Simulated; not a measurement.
# Cd2Cr4O8, PBE: a self-consistent calculation at fixed positions

Program: an electronic-structure code (development build), plane waves with its own PAW datasets. The cell is a known structure type with other elements put in, at an estimated volume. It was generated, and needn't be a real material.

## Input

Lengths are in Å, energies in eV and positions fractional. Keys for the starting density, mixing and convergence are left out.

```yaml
crystal:
  lattice:
    - [0.0, 4.3310461, 4.3310461]
    - [4.3310461, 0.0, 4.3310461]
    - [4.3310461, 4.3310461, 0.0]
  atoms:
    - { symbol: Cd, position: [0.125, 0.125, 0.125] }
    - { symbol: Cd, position: [0.875, 0.875, 0.875] }
    - { symbol: Cr, position: [0.5, 0.5, 0.5], spin: 3.0 }
    - { symbol: Cr, position: [0.0, 0.5, 0.5], spin: -3.0 }
    - { symbol: Cr, position: [0.5, 0.5, 0.0], spin: 3.0 }
    - { symbol: Cr, position: [0.5, 0.0, 0.5], spin: -3.0 }
    - { symbol: O, position: [0.26121, 0.26121, 0.26121] }
    - { symbol: O, position: [0.28363, 0.73879, 0.73879] }
    - { symbol: O, position: [0.26121, 0.26121, 0.71637] }
    - { symbol: O, position: [0.73879, 0.28363, 0.73879] }
    - { symbol: O, position: [0.71637, 0.26121, 0.26121] }
    - { symbol: O, position: [0.73879, 0.73879, 0.73879] }
    - { symbol: O, position: [0.26121, 0.71637, 0.26121] }
    - { symbol: O, position: [0.73879, 0.73879, 0.28363] }
kpoints:
  mp_grid: { grid: [4, 4, 4], shift: [0.0, 0.0, 0.0] }
magnetization:
  spin_polarized: true
scf:
  occupations: { method: fermi_dirac, width: 0.1287 }
hamiltonian:
  pseudopotentials: { kind: paw }
  xc: pbe
basis:
  ecutwfc: 420
```

## Result

- Free energy: -34562.4915 eV per cell, -2468.7494 eV per atom (its zero depends on the PAW datasets)
- Energy extrapolated to zero smearing: -34562.4889 eV per cell
- Valence electrons: 144
- k-points at the start of the run: 18
- Spin: collinear
- Total spin moment of the cell: about 0.0 μB

Electrons near each atom are the smooth valence density's integral over a sphere (radii in Å: Cd 1.40, Cr 1.40, O 0.95). The spheres may overlap, only waves up to 11 Å⁻¹ are summed, and the values aren't ionic charges. The spin moments are the program's own, from other spheres that don't overlap.

| Atom | Electrons | Spin moment, μB |
|---|---|---|
| Cd 1 | 19.20 | 0.00 |
| Cd 2 | 19.20 | 0.00 |
| Cr 3 | 13.59 | 2.45 |
| Cr 4 | 13.59 | -2.45 |
| Cr 5 | 13.59 | 2.45 |
| Cr 6 | 13.59 | -2.45 |
| O 7 | 5.71 | 0.00 |
| O 8 | 5.71 | 0.00 |
| O 9 | 5.71 | 0.00 |
| O 10 | 5.71 | 0.00 |
| O 11 | 5.71 | 0.00 |
| O 12 | 5.71 | 0.00 |
| O 13 | 5.71 | 0.00 |
| O 14 | 5.71 | 0.00 |

Long-wave Fourier components of the smooth valence density, as its integral over the cell times exp(-iG·r), in electrons:

| h k l | d, Å | Re | Im |
|---|---|---|---|
| 0 0 1 | 5.001 | -4.08 | 0.00 |
| 0 1 0 | 5.001 | -4.08 | 0.00 |
| 1 0 0 | 5.001 | -4.08 | 0.00 |
| 1 1 1 | 5.001 | 4.08 | 0.00 |
| 0 1 -1 | 3.062 | 28.0 | 0.00 |
| 1 0 -1 | 3.062 | 28.0 | 0.00 |
| 1 1 2 | 3.062 | -28.0 | 0.00 |
| 1 2 1 | 3.062 | -28.0 | 0.00 |
| 1 -1 0 | 3.062 | 28.0 | 0.00 |
| 2 1 1 | 3.062 | -28.0 | 0.00 |
| 0 1 2 | 2.612 | -33.0 | 0.00 |
| 0 2 1 | 2.612 | -33.0 | 0.00 |
| 1 0 2 | 2.612 | -33.0 | 0.00 |
| 1 1 -1 | 2.612 | 33.0 | 0.00 |

This state isn't known to be the ground state.
